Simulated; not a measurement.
# Lu2O8Cr2, a composed functional: a self-consistent calculation at fixed positions

Program: an electronic-structure code (development build), plane waves with its own PAW datasets. The cell is strained, with displaced atoms. It was generated, and needn't be a real material.

## Input

Lengths are in Å, energies in eV and positions fractional. Keys for the starting density, mixing and convergence are left out.

```yaml
crystal:
  lattice:
    - [-3.509597, 3.440596, 3.030523]
    - [3.503878, -3.535587, 3.131745]
    - [3.511131, 3.537121, -3.13823]
  atoms:
    - { symbol: Lu, position: [0.014588, 0.011138, 0.008078] }
    - { symbol: Lu, position: [0.742807, 0.253246, 0.494638] }
    - { symbol: O, position: [0.52306, 0.33343, 0.174849] }
    - { symbol: O, position: [0.086252, 0.398332, 0.32553] }
    - { symbol: O, position: [0.14871, 0.337308, 0.819792] }
    - { symbol: O, position: [0.07409, 0.759459, 0.682762] }
    - { symbol: O, position: [0.252566, 0.922227, 0.325125] }
    - { symbol: O, position: [0.660175, 0.472281, 0.816388] }
    - { symbol: O, position: [0.599337, 0.924191, 0.676574] }
    - { symbol: O, position: [0.679703, 0.857334, 0.189564] }
    - { symbol: Cr, position: [0.50409, 0.495942, 0.998981] }
    - { symbol: Cr, position: [0.241499, 0.754411, 0.491671] }
kpoints:
  mp_grid: { grid: [4, 4, 4], shift: [0.0, 0.0, 0.0] }
magnetization:
  spin_polarized: false
scf:
  occupations: { method: tetrahedron }
  lower_state_search: "off"
hamiltonian:
  pseudopotentials: { kind: paw }
  xc: { exchange: b88, correlation: none }
basis:
  ecutwfc: 420
```

## Result

- Free energy: -40511.5639 eV per cell, -3375.9637 eV per atom (its zero depends on the PAW datasets)
- Valence electrons: 126
- k-points at the start of the run: 36
- Spin: not polarised

Electrons near each atom are the smooth valence density's integral over a sphere (radii in Å: Lu 1.40, O 0.95, Cr 1.40). The spheres may overlap, only waves up to 11 Å⁻¹ are summed, and the values aren't ionic charges.

| Atom | Electrons |
|---|---|
| Lu 1 | 22.86 |
| Lu 2 | 22.95 |
| O 3 | 5.85 |
| O 4 | 5.78 |
| O 5 | 5.79 |
| O 6 | 5.78 |
| O 7 | 5.90 |
| O 8 | 5.84 |
| O 9 | 5.77 |
| O 10 | 5.75 |
| Cr 11 | 17.08 |
| Cr 12 | 16.97 |

Long-wave Fourier components of the smooth valence density, as its integral over the cell times exp(-iG·r), in electrons:

| h k l | d, Å | Re | Im |
|---|---|---|---|
| 0 0 1 | 4.947 | -0.64 | -2.14 |
| 1 -1 0 | 4.945 | -0.76 | -3.32 |
| 0 1 -1 | 4.690 | 6.78 | 6.79 |
| 1 0 -1 | 4.633 | 7.22 | -7.96 |
| 0 1 0 | 4.625 | 7.27 | -9.87 |
| 1 0 0 | 4.548 | 6.56 | 6.15 |
| 1 -1 -1 | 3.507 | 63.5 | 0.53 |
| 1 -1 1 | 3.488 | 64.1 | 0.57 |
| 1 1 -1 | 3.080 | 1.68 | -1.53 |
| 0 1 -2 | 2.818 | 0.40 | -0.53 |
| 1 -2 1 | 2.816 | 1.21 | 1.56 |
| 1 0 -2 | 2.811 | -0.20 | 0.60 |
| 1 -2 0 | 2.807 | 1.20 | 0.80 |
| 2 -1 -1 | 2.779 | -0.74 | 1.21 |

This state isn't known to be the ground state.
